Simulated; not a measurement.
# Pd, a composed functional: a self-consistent calculation at fixed positions

Program: an electronic-structure code (development build), plane waves with its own PAW datasets. The cell is a known structure type with other elements put in, then strained and with its atoms displaced. It was generated, and needn't be a real material.

## Input

Lengths are in Å, energies in eV and positions fractional. Keys for the starting density, mixing and convergence are left out.

```yaml
crystal:
  lattice:
    - [-0.0009, 1.95645, 1.872364]
    - [1.914043, -0.058207, 1.929671]
    - [1.910275, 2.009989, -0.054439]
  atoms:
    - { symbol: Pd, position: [0.994393, 0.035372, 0.995869] }
kpoints:
  mp_grid: { grid: [8, 8, 8], shift: [0.5, 0.0, 0.0] }
magnetization:
  spin_polarized: true
scf:
  occupations: { method: fermi_dirac }
hamiltonian:
  pseudopotentials: { kind: paw }
  xc:
    exchange: { pbe: { weight: 1.0, kappa: 0.96, mu: 0.1987 } }
    correlation: lda
basis:
  ecutwfc: 420
```

## Result

- Free energy: -7010.8080 eV per cell, -7010.8080 eV per atom (its zero depends on the PAW datasets)
- Energy extrapolated to zero smearing: -7010.7769 eV per cell
- Valence electrons: 18
- k-points at the start of the run: 256
- Spin: collinear, with every site's spin moment under 0.01 μB

Electrons near each atom are the smooth valence density's integral over a sphere (radii in Å: Pd 1.40). The spheres may overlap, only waves up to 11 Å⁻¹ are summed, and the values aren't ionic charges.

| Atom | Electrons |
|---|---|
| Pd 1 | 17.39 |

Long-wave Fourier components of the smooth valence density, as its integral over the cell times exp(-iG·r), in electrons:

| h k l | d, Å | Re | Im |
|---|---|---|---|
| 0 1 0 | 2.295 | 8.72 | -1.97 |
| 0 0 1 | 2.289 | 8.91 | 0.23 |
| 1 0 0 | 2.209 | 8.52 | 0.30 |
| 1 1 1 | 2.208 | 8.42 | -1.37 |
| 1 0 1 | 2.010 | 7.47 | 0.46 |
| 1 1 0 | 1.926 | 6.89 | -1.30 |
| 0 1 1 | 1.913 | 6.80 | -1.35 |
| 0 1 -1 | 1.432 | 3.63 | -0.92 |
| 1 -1 0 | 1.387 | 3.31 | 0.87 |
| 1 1 2 | 1.384 | 3.37 | -0.46 |
| 1 2 1 | 1.358 | 2.97 | -1.20 |
| 1 0 -1 | 1.356 | 3.19 | 0.03 |
| 2 1 1 | 1.353 | 3.15 | -0.40 |
| 1 -1 1 | 1.222 | 2.11 | 0.62 |

This state isn't known to be the ground state.
